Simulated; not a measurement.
# Si2Hf2S2Se2Fe3Cs, PBE: a self-consistent calculation at fixed positions

Program: an electronic-structure code (development build), plane waves with its own PAW datasets. The cell is a stack of two films. It was generated, and needn't be a real material.

## Input

Lengths are in Å, energies in eV and positions fractional. Keys for the starting density, mixing and convergence are left out.

```yaml
crystal:
  lattice:
    - [4.951463, -0.028003, 0.024227]
    - [-0.03889, 6.89939, -0.016177]
    - [0.038944, -0.018724, 8.198553]
  atoms:
    - { symbol: Si, position: [0.359315, 0.265953, 0.106672] }
    - { symbol: Si, position: [0.85998, 0.27961, 0.080608] }
    - { symbol: Hf, position: [0.099501, 0.586106, 0.267604] }
    - { symbol: Hf, position: [0.543332, 0.006849, 0.278985] }
    - { symbol: S, position: [0.070783, 0.89524, 0.275684] }
    - { symbol: S, position: [0.563714, 0.67639, 0.260261] }
    - { symbol: Se, position: [0.674433, 0.596234, 0.474478] }
    - { symbol: Se, position: [0.106104, 0.117683, 0.648171] }
    - { symbol: Fe, position: [0.351273, 0.094458, 0.852786] }
    - { symbol: Fe, position: [0.38594, 0.83645, 0.564545] }
    - { symbol: Fe, position: [0.378841, 0.353247, 0.58221] }
    - { symbol: Cs, position: [0.899291, 0.600461, 0.849305] }
kpoints:
  mp_grid: { grid: [4, 3, 3], shift: [0.0, 0.5, 0.5] }
magnetization:
  spin_polarized: false
scf:
  occupations: { method: fermi_dirac }
  lower_state_search: "off"
hamiltonian:
  pseudopotentials: { kind: paw }
  xc: pbe
basis:
  ecutwfc: 420
```

## Result

- Free energy: -64560.2839 eV per cell, -5380.0237 eV per atom (its zero depends on the PAW datasets)
- Energy extrapolated to zero smearing: -64559.9525 eV per cell
- Valence electrons: 161
- k-points at the start of the run: 19
- Spin: not polarised

Electrons near each atom are the smooth valence density's integral over a sphere (radii in Å: Si 1.40, Hf 1.40, S 1.32, Se 1.40, Fe 1.40, Cs 1.40). The spheres may overlap, only waves up to 11 Å⁻¹ are summed, and the values aren't ionic charges.

| Atom | Electrons |
|---|---|
| Si 1 | 3.50 |
| Si 2 | 3.19 |
| Hf 3 | 24.38 |
| Hf 4 | 24.22 |
| S 5 | 5.77 |
| S 6 | 6.19 |
| Se 7 | 15.72 |
| Se 8 | 15.41 |
| Fe 9 | 15.63 |
| Fe 10 | 15.50 |
| Fe 11 | 15.58 |
| Cs 12 | 6.73 |

Long-wave Fourier components of the smooth valence density, as its integral over the cell times exp(-iG·r), in electrons:

| h k l | d, Å | Re | Im |
|---|---|---|---|
| 0 0 1 | 8.198 | -40.1 | -21.0 |
| 0 1 0 | 6.899 | 8.42 | 7.69 |
| 0 1 -1 | 5.290 | -20.4 | -22.6 |
| 0 1 1 | 5.267 | 34.4 | -2.38 |
| 1 0 0 | 4.951 | -23.1 | -30.2 |
| 1 0 1 | 4.256 | 31.9 | 5.99 |
| 1 0 -1 | 4.220 | 1.11 | 4.98 |
| 0 0 2 | 4.099 | -26.0 | -2.19 |
| 1 -1 0 | 4.044 | -13.2 | -15.6 |
| 1 1 0 | 4.001 | -39.3 | -7.30 |
| 1 -1 1 | 3.642 | 2.42 | 34.3 |
| 1 -1 -1 | 3.612 | -29.3 | -48.7 |
| 1 1 1 | 3.603 | 24.4 | 25.3 |
| 1 1 -1 | 3.588 | -36.8 | 2.11 |

This state isn't known to be the ground state.
